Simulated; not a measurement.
# SbP2F8Cs, PBE: a self-consistent calculation at fixed positions

Program: an electronic-structure code (development build), plane waves with its own PAW datasets. The cell is a known structure type with other elements put in, then strained and with its atoms displaced. It was generated, and needn't be a real material.

## Input

Lengths are in Å, energies in eV and positions fractional. Keys for the starting density, mixing and convergence are left out.

```yaml
crystal:
  lattice:
    - [5.070228, -0.085866, -0.052792]
    - [-2.609477, 4.453912, 0.116166]
    - [-0.100953, 0.198221, 9.689088]
  atoms:
    - { symbol: Sb, position: [0.996725, 0.988927, 0.492443] }
    - { symbol: P, position: [0.32939, 0.663845, 0.687198] }
    - { symbol: P, position: [0.658691, 0.314565, 0.326999] }
    - { symbol: F, position: [0.332412, 0.669386, 0.858971] }
    - { symbol: F, position: [0.672765, 0.346116, 0.146959] }
    - { symbol: F, position: [0.349924, 0.066376, 0.369384] }
    - { symbol: F, position: [0.922572, 0.295043, 0.376796] }
    - { symbol: F, position: [0.713649, 0.63883, 0.388897] }
    - { symbol: F, position: [0.648687, 0.955345, 0.62278] }
    - { symbol: F, position: [0.037995, 0.694789, 0.620282] }
    - { symbol: F, position: [0.285618, 0.34486, 0.620537] }
    - { symbol: Cs, position: [0.005567, 0.010141, 0.980627] }
kpoints:
  mp_grid: { grid: [4, 4, 2], shift: [0.5, 0.0, 0.0] }
magnetization:
  spin_polarized: false
scf:
  occupations: { method: fermi_dirac }
  lower_state_search: "off"
hamiltonian:
  pseudopotentials: { kind: paw }
  xc: pbe
basis:
  ecutwfc: 420
```

## Result

- Free energy: -20117.2742 eV per cell, -1676.4395 eV per atom (its zero depends on the PAW datasets)
- Energy extrapolated to zero smearing: -20117.1809 eV per cell
- Valence electrons: 90
- k-points at the start of the run: 16
- Spin: not polarised

Electrons near each atom are the smooth valence density's integral over a sphere (radii in Å: Sb 1.40, P 1.39, F 0.96, Cs 1.40). The spheres may overlap, only waves up to 11 Å⁻¹ are summed, and the values aren't ionic charges.

| Atom | Electrons |
|---|---|
| Sb 1 | 13.83 |
| P 2 | 7.57 |
| P 3 | 9.69 |
| F 4 | 6.78 |
| F 5 | 6.73 |
| F 6 | 7.00 |
| F 7 | 6.99 |
| F 8 | 6.89 |
| F 9 | 6.85 |
| F 10 | 6.86 |
| F 11 | 6.83 |
| Cs 12 | 6.69 |

Long-wave Fourier components of the smooth valence density, as its integral over the cell times exp(-iG·r), in electrons:

| h k l | d, Å | Re | Im |
|---|---|---|---|
| 0 0 1 | 9.682 | -30.9 | 0.34 |
| 0 0 2 | 4.841 | 11.7 | 2.62 |
| 1 -1 0 | 4.457 | 7.51 | -2.00 |
| 0 1 0 | 4.406 | 7.43 | -0.68 |
| 1 0 0 | 4.331 | 8.65 | 1.50 |
| 1 -1 -1 | 4.108 | 8.37 | 1.40 |
| 0 1 1 | 4.073 | -25.6 | 0.23 |
| 1 -1 1 | 3.992 | -26.5 | 2.21 |
| 1 0 1 | 3.958 | 6.58 | -1.48 |
| 0 1 -1 | 3.951 | 7.59 | -0.01 |
| 1 0 -1 | 3.949 | -25.8 | -2.41 |
| 1 -1 -2 | 3.342 | 17.3 | -1.18 |
| 0 1 2 | 3.326 | 13.3 | 3.34 |
| 1 0 2 | 3.232 | 17.0 | 1.84 |

This state isn't known to be the ground state.
